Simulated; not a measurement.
# Ni2Y2In4, PBE: a self-consistent calculation at fixed positions

Program: an electronic-structure code (development build), plane waves with its own PAW datasets. The cell is strained, with displaced atoms. It was generated, and needn't be a real material.

## Input

Lengths are in Å, energies in eV and positions fractional. Keys for the starting density, mixing and convergence are left out.

```yaml
crystal:
  lattice:
    - [4.209343, -0.02483, -0.077774]
    - [2.13465, -5.189742, -0.071066]
    - [0.131569, -0.045088, -7.147022]
  atoms:
    - { symbol: Ni, position: [0.775545, 0.481026, 0.743897] }
    - { symbol: Ni, position: [0.154859, 0.572427, 0.215027] }
    - { symbol: "Y", position: [0.061901, 0.829403, 0.717714] }
    - { symbol: "Y", position: [0.96204, 0.101174, 0.252366] }
    - { symbol: In, position: [0.372983, 0.293611, 0.973015] }
    - { symbol: In, position: [0.625832, 0.746644, 0.470947] }
    - { symbol: In, position: [0.656509, 0.703508, 0.027686] }
    - { symbol: In, position: [0.349052, 0.276576, 0.57474] }
kpoints:
  mp_grid: { grid: [5, 4, 3], shift: [0.0, 0.5, 0.5] }
magnetization:
  spin_polarized: false
scf:
  occupations: { method: fermi_dirac }
  lower_state_search: "off"
hamiltonian:
  pseudopotentials: { kind: paw }
  xc: pbe
basis:
  ecutwfc: 420
```

## Result

- Free energy: -41769.1633 eV per cell, -5221.1454 eV per atom (its zero depends on the PAW datasets)
- Energy extrapolated to zero smearing: -41769.0996 eV per cell
- Valence electrons: 110
- k-points at the start of the run: 30
- Spin: not polarised

Electrons near each atom are the smooth valence density's integral over a sphere (radii in Å: Ni 1.38, Y 1.40, In 1.40). The spheres may overlap, only waves up to 11 Å⁻¹ are summed, and the values aren't ionic charges.

| Atom | Electrons |
|---|---|
| Ni 1 | 18.01 |
| Ni 2 | 17.86 |
| Y 3 | 9.09 |
| Y 4 | 8.91 |
| In 5 | 11.76 |
| In 6 | 11.82 |
| In 7 | 11.80 |
| In 8 | 11.67 |

Long-wave Fourier components of the smooth valence density, as its integral over the cell times exp(-iG·r), in electrons:

| h k l | d, Å | Re | Im |
|---|---|---|---|
| 0 0 1 | 7.143 | 2.13 | 3.33 |
| 0 1 0 | 5.177 | -28.2 | 7.74 |
| 0 1 1 | 4.216 | 0.23 | -5.62 |
| 0 1 -1 | 4.168 | -14.0 | 4.12 |
| 1 1 0 | 3.913 | -14.7 | 2.36 |
| 1 0 0 | 3.882 | 0.50 | 1.58 |
| 0 0 2 | 3.571 | -10.5 | -13.8 |
| 1 1 1 | 3.489 | 16.4 | 3.42 |
| 1 0 1 | 3.454 | -15.7 | -8.93 |
| 1 1 -1 | 3.377 | -16.2 | 5.29 |
| 1 0 -1 | 3.370 | 16.2 | 5.77 |
| 0 1 2 | 2.957 | 13.8 | 4.04 |
| 0 1 -2 | 2.923 | 12.8 | -8.75 |
| 1 1 2 | 2.690 | -12.2 | 1.44 |

This state isn't known to be the ground state.
